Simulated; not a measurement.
# S8Sc4, PBE: a self-consistent calculation at fixed positions

Program: an electronic-structure code (development build), plane waves with its own PAW datasets. The cell is a known structure type with other elements put in, then strained and with its atoms displaced. It was generated, and needn't be a real material.

## Input

Lengths are in Å, energies in eV and positions fractional. Keys for the starting density, mixing and convergence are left out.

```yaml
crystal:
  lattice:
    - [7.447631, 0.000604, 0.061211]
    - [0.000302, 3.753627, -0.010234]
    - [0.061662, -0.020619, 7.541459]
  atoms:
    - { symbol: S, position: [0.141935, 0.174988, 0.494238] }
    - { symbol: S, position: [0.385357, 0.690303, 0.505224] }
    - { symbol: S, position: [0.878628, 0.808133, 0.502489] }
    - { symbol: S, position: [0.617384, 0.323344, 0.496317] }
    - { symbol: Sc, position: [0.122182, 0.74058, 0.788422] }
    - { symbol: Sc, position: [0.373731, 0.21619, 0.21056] }
    - { symbol: Sc, position: [0.873153, 0.291231, 0.22642] }
    - { symbol: Sc, position: [0.616699, 0.763904, 0.785342] }
    - { symbol: S, position: [0.112887, 0.745533, 0.114291] }
    - { symbol: S, position: [0.378992, 0.229932, 0.872277] }
    - { symbol: S, position: [0.887821, 0.257818, 0.878831] }
    - { symbol: S, position: [0.625179, 0.743492, 0.14113] }
kpoints:
  mp_grid: { grid: [3, 5, 3], shift: [0.5, 0.5, 0.0] }
magnetization:
  spin_polarized: false
scf:
  occupations: { method: fermi_dirac }
  lower_state_search: "off"
hamiltonian:
  pseudopotentials: { kind: paw }
  xc: pbe
basis:
  ecutwfc: 420
```

## Result

- Free energy: -15776.5294 eV per cell, -1314.7108 eV per atom (its zero depends on the PAW datasets)
- Energy extrapolated to zero smearing: -15776.5064 eV per cell
- Valence electrons: 92
- k-points at the start of the run: 23
- Spin: not polarised

Electrons near each atom are the smooth valence density's integral over a sphere (radii in Å: S 1.32, Sc 1.40). The spheres may overlap, only waves up to 11 Å⁻¹ are summed, and the values aren't ionic charges.

| Atom | Electrons |
|---|---|
| S 1 | 5.31 |
| S 2 | 5.39 |
| S 3 | 5.29 |
| S 4 | 5.39 |
| Sc 5 | 9.54 |
| Sc 6 | 9.47 |
| Sc 7 | 9.50 |
| Sc 8 | 9.44 |
| S 9 | 5.43 |
| S 10 | 5.44 |
| S 11 | 5.40 |
| S 12 | 5.41 |

Long-wave Fourier components of the smooth valence density, as its integral over the cell times exp(-iG·r), in electrons:

| h k l | d, Å | Re | Im |
|---|---|---|---|
| 0 0 1 | 7.541 | 2.22 | -0.30 |
| 1 0 0 | 7.447 | -0.47 | -0.51 |
| 1 0 1 | 5.343 | 2.02 | -0.86 |
| 1 0 -1 | 5.256 | -0.22 | -0.53 |
| 0 0 2 | 3.770 | -12.9 | 1.11 |
| 0 1 0 | 3.754 | -0.09 | 0.67 |
| 2 0 0 | 3.723 | 2.29 | 0.09 |
| 1 0 2 | 3.386 | 0.09 | -0.03 |
| 0 1 -1 | 3.368 | 17.8 | -0.64 |
| 2 0 1 | 3.361 | 18.2 | 1.01 |
| 0 1 1 | 3.353 | -17.4 | 1.04 |
| 1 1 0 | 3.352 | -0.47 | -2.34 |
| 1 -1 0 | 3.352 | 0.55 | -2.75 |
| 1 0 -2 | 3.342 | 0.77 | -2.13 |

This state isn't known to be the ground state.
